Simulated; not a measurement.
# Ti2S2, HSE06: a self-consistent calculation at fixed positions

Program: an electronic-structure code (development build), plane waves with its own PAW datasets. The cell is a known structure type with other elements put in, at an estimated volume. It was generated, and needn't be a real material.

## Input

Lengths are in Å, energies in eV and positions fractional. Keys for the starting density, mixing and convergence are left out.

```yaml
crystal:
  lattice:
    - [2.799102, 0.0, 0.0]
    - [0.0, 2.799102, 0.0]
    - [0.0, 0.0, 8.630563]
  atoms:
    - { symbol: Ti, position: [0.0, 0.5, 0.608] }
    - { symbol: Ti, position: [0.5, 0.0, 0.392] }
    - { symbol: S, position: [0.0, 0.5, 0.13] }
    - { symbol: S, position: [0.5, 0.0, 0.87] }
kpoints:
  mp_grid: { grid: [5, 5, 1], shift: [0, 0, 0] }
magnetization:
  spin_polarized: false
scf:
  occupations: { method: fermi_dirac, width: 0.034 }
hamiltonian:
  pseudopotentials: { kind: paw }
  xc: hse06
basis:
  ecutwfc: 420
```

## Result

The hybrid ran on the mesh above. Its free energy and density were then corrected to a 6×6×2 mesh, by adding the change that a PBE run showed between the two meshes.

- Free energy: -6802.3197 eV per cell, -1700.5799 eV per atom (its zero depends on the PAW datasets)
- Valence electrons: 36
- k-points at the start of the run: 6
- Spin: not polarised

Electrons near each atom are the smooth valence density's integral over a sphere (radii in Å: Ti 1.40, S 1.32). The spheres may overlap, only waves up to 11 Å⁻¹ are summed, and the values aren't ionic charges.

| Atom | Electrons |
|---|---|
| Ti 1 | 10.94 |
| Ti 2 | 10.94 |
| S 3 | 5.05 |
| S 4 | 5.05 |

Long-wave Fourier components of the smooth valence density, as the integral over the cell of the density times exp(-iG·r), in electrons:

| h k l | d, Å | Re | Im |
|---|---|---|---|
| 0 0 1 | 8.631 | -9.95 | 0.00 |
| 0 0 2 | 4.315 | 3.66 | 0.00 |
| 0 0 3 | 2.877 | 2.25 | 0.00 |
| 0 1 1 | 2.663 | 0.00 | -5.12 |
| 0 1 -1 | 2.663 | 0.00 | 5.12 |
| 1 0 1 | 2.663 | 0.00 | 5.12 |
| 1 0 -1 | 2.663 | 0.00 | -5.12 |
| 0 1 2 | 2.348 | 0.00 | 14.0 |
| 0 1 -2 | 2.348 | 0.00 | -14.0 |
| 1 0 2 | 2.348 | 0.00 | -14.0 |
| 1 0 -2 | 2.348 | 0.00 | 14.0 |
| 0 0 4 | 2.158 | -11.4 | 0.00 |
| 0 1 3 | 2.006 | 0.00 | -7.61 |
| 0 1 -3 | 2.006 | 0.00 | 7.61 |

This state isn't known to be the ground state.
